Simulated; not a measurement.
# Ni2Cs4F12O, r2SCAN: a self-consistent calculation at fixed positions

Program: an electronic-structure code (development build), plane waves with its own PAW datasets. The cell is a crystal's, with a point defect. It was generated, and needn't be a real material.

## Input

Lengths are in Å, energies in eV and positions fractional. Keys for the starting density, mixing and convergence are left out.

```yaml
crystal:
  lattice:
    - [6.11818, -0.035357, 0.14193]
    - [-3.08971, 5.527252, -0.016316]
    - [0.227758, 0.101263, 9.485955]
  atoms:
    - { symbol: Ni, position: [0.023786, 0.018378, 0.236649] }
    - { symbol: Ni, position: [0.014412, 0.004504, 0.756339] }
    - { symbol: Cs, position: [0.662299, 0.345167, 0.092091] }
    - { symbol: Cs, position: [0.656455, 0.330091, 0.58988] }
    - { symbol: Cs, position: [0.342618, 0.660786, 0.397602] }
    - { symbol: Cs, position: [0.340236, 0.667642, 0.899978] }
    - { symbol: F, position: [0.136775, 0.304493, 0.132933] }
    - { symbol: F, position: [0.146419, 0.294899, 0.642912] }
    - { symbol: F, position: [0.697013, 0.844122, 0.139494] }
    - { symbol: F, position: [0.704579, 0.846173, 0.637144] }
    - { symbol: F, position: [0.159447, 0.872338, 0.143484] }
    - { symbol: F, position: [0.142742, 0.850381, 0.656331] }
    - { symbol: F, position: [0.312353, 0.14958, 0.352229] }
    - { symbol: F, position: [0.307408, 0.151212, 0.864064] }
    - { symbol: F, position: [0.861473, 0.690534, 0.35526] }
    - { symbol: F, position: [0.849918, 0.701767, 0.861157] }
    - { symbol: F, position: [0.851749, 0.143785, 0.36035] }
    - { symbol: F, position: [0.839635, 0.133078, 0.845975] }
    - { symbol: O, position: [0.925505, 0.033555, 0.5267] }
kpoints:
  mp_grid: { grid: [4, 3, 2], shift: [0.0, 0.0, 0.0] }
magnetization:
  spin_polarized: false
scf:
  occupations: { method: fermi_dirac }
  lower_state_search: "off"
hamiltonian:
  pseudopotentials: { kind: paw }
  xc: r2scan
basis:
  ecutwfc: 500
```

## Result

- Free energy: -44719.7807 eV per cell, -2353.6727 eV per atom (its zero depends on the PAW datasets)
- Energy extrapolated to zero smearing: -44719.5986 eV per cell
- Valence electrons: 162
- k-points at the start of the run: 14
- Spin: not polarised

Electrons near each atom are the smooth valence density's integral over a sphere (radii in Å: Ni 1.38, Cs 1.40, F 0.96, O 0.95). The spheres may overlap, only waves up to 11 Å⁻¹ are summed, and the values aren't ionic charges.

| Atom | Electrons |
|---|---|
| Ni 1 | 18.28 |
| Ni 2 | 18.55 |
| Cs 3 | 6.69 |
| Cs 4 | 6.69 |
| Cs 5 | 6.69 |
| Cs 6 | 6.70 |
| F 7 | 6.68 |
| F 8 | 6.66 |
| F 9 | 6.64 |
| F 10 | 6.63 |
| F 11 | 6.72 |
| F 12 | 6.72 |
| F 13 | 6.66 |
| F 14 | 6.66 |
| F 15 | 6.64 |
| F 16 | 6.67 |
| F 17 | 6.63 |
| F 18 | 6.70 |
| O 19 | 5.26 |

Long-wave Fourier components of the smooth valence density, as its integral over the cell times exp(-iG·r), in electrons:

| h k l | d, Å | Re | Im |
|---|---|---|---|
| 0 0 1 | 9.477 | -2.63 | 1.19 |
| 0 1 0 | 5.508 | 47.9 | -3.25 |
| 1 -1 0 | 5.373 | 47.9 | 0.67 |
| 1 0 0 | 5.318 | 45.8 | -0.83 |
| 0 1 1 | 4.806 | -4.02 | 3.46 |
| 1 0 1 | 4.743 | -4.57 | -1.92 |
| 0 0 2 | 4.738 | -34.9 | -2.45 |
| 1 -1 1 | 4.738 | -2.02 | -2.43 |
| 0 1 -1 | 4.719 | -1.29 | -0.45 |
| 1 -1 -1 | 4.612 | -0.58 | -4.77 |
| 1 0 -1 | 4.539 | -1.31 | -5.00 |
| 1 0 2 | 3.631 | -33.9 | 2.63 |
| 0 1 2 | 3.630 | -32.1 | -3.03 |
| 1 -1 2 | 3.610 | -26.6 | 0.93 |

This state isn't known to be the ground state.
